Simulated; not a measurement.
# I2Na2Cl2, r2SCAN0: a self-consistent calculation at fixed positions

Program: an electronic-structure code (development build), plane waves with its own PAW datasets. The cell is a known structure type with other elements put in, then strained and with its atoms displaced. It was generated, and needn't be a real material.

## Input

Lengths are in Å, energies in eV and positions fractional. Keys for the starting density, mixing and convergence are left out.

```yaml
crystal:
  lattice:
    - [4.961086, -0.044312, 0.045882]
    - [-0.044312, 4.944783, 0.063847]
    - [0.077401, 0.107706, 8.153134]
  atoms:
    - { symbol: I, position: [0.734759, 0.229691, 0.501001] }
    - { symbol: I, position: [0.218479, 0.775002, 0.496661] }
    - { symbol: Na, position: [0.216925, 0.220703, 0.160357] }
    - { symbol: Na, position: [0.814349, 0.778711, 0.854923] }
    - { symbol: Cl, position: [0.263629, 0.251399, 0.712835] }
    - { symbol: Cl, position: [0.741024, 0.724381, 0.303783] }
kpoints:
  mp_grid: { grid: [2, 3, 2], shift: [0, 0, 0] }
magnetization:
  spin_polarized: false
scf:
  occupations: { method: gaussian, width: 0.0219 }
hamiltonian:
  pseudopotentials: { kind: paw }
  xc: r2scan0
basis:
  ecutwfc: 500
```

## Result

The hybrid ran on the mesh above. Its free energy and density were then corrected to a 4×4×3 mesh, by adding the change that an r2SCAN run showed between the two meshes.

- Free energy: -20200.6032 eV per cell, -3366.7672 eV per atom (its zero depends on the PAW datasets)
- Valence electrons: 66
- k-points at the start of the run: 8
- Spin: not polarised

Electrons near each atom are the smooth valence density's integral over a sphere (radii in Å: I 1.40, Na 1.40, Cl 1.28). The spheres may overlap, only waves up to 11 Å⁻¹ are summed, and the values aren't ionic charges.

| Atom | Electrons |
|---|---|
| I 1 | 14.97 |
| I 2 | 14.97 |
| Na 3 | 8.05 |
| Na 4 | 8.05 |
| Cl 5 | 6.22 |
| Cl 6 | 6.23 |

Long-wave Fourier components of the smooth valence density, as its integral over the cell times exp(-iG·r), in electrons:

| h k l | d, Å | Re | Im |
|---|---|---|---|
| 0 0 1 | 8.150 | -25.6 | -0.47 |
| 1 0 0 | 4.960 | 5.22 | -0.29 |
| 0 1 0 | 4.943 | 5.75 | -0.18 |
| 0 1 1 | 4.277 | -3.60 | 0.75 |
| 1 0 1 | 4.273 | -0.56 | 0.43 |
| 1 0 -1 | 4.201 | 3.53 | -1.21 |
| 0 1 -1 | 4.178 | 0.03 | -0.42 |
| 0 0 2 | 4.075 | 11.3 | 1.76 |
| 1 -1 0 | 3.534 | 0.32 | -5.78 |
| 1 1 0 | 3.470 | 1.67 | 3.63 |
| 1 -1 -1 | 3.248 | 25.3 | 2.96 |
| 1 -1 1 | 3.236 | 27.6 | 2.48 |
| 1 1 1 | 3.230 | -32.2 | -1.21 |
| 0 1 2 | 3.186 | -14.2 | 1.39 |

This state isn't known to be the ground state.
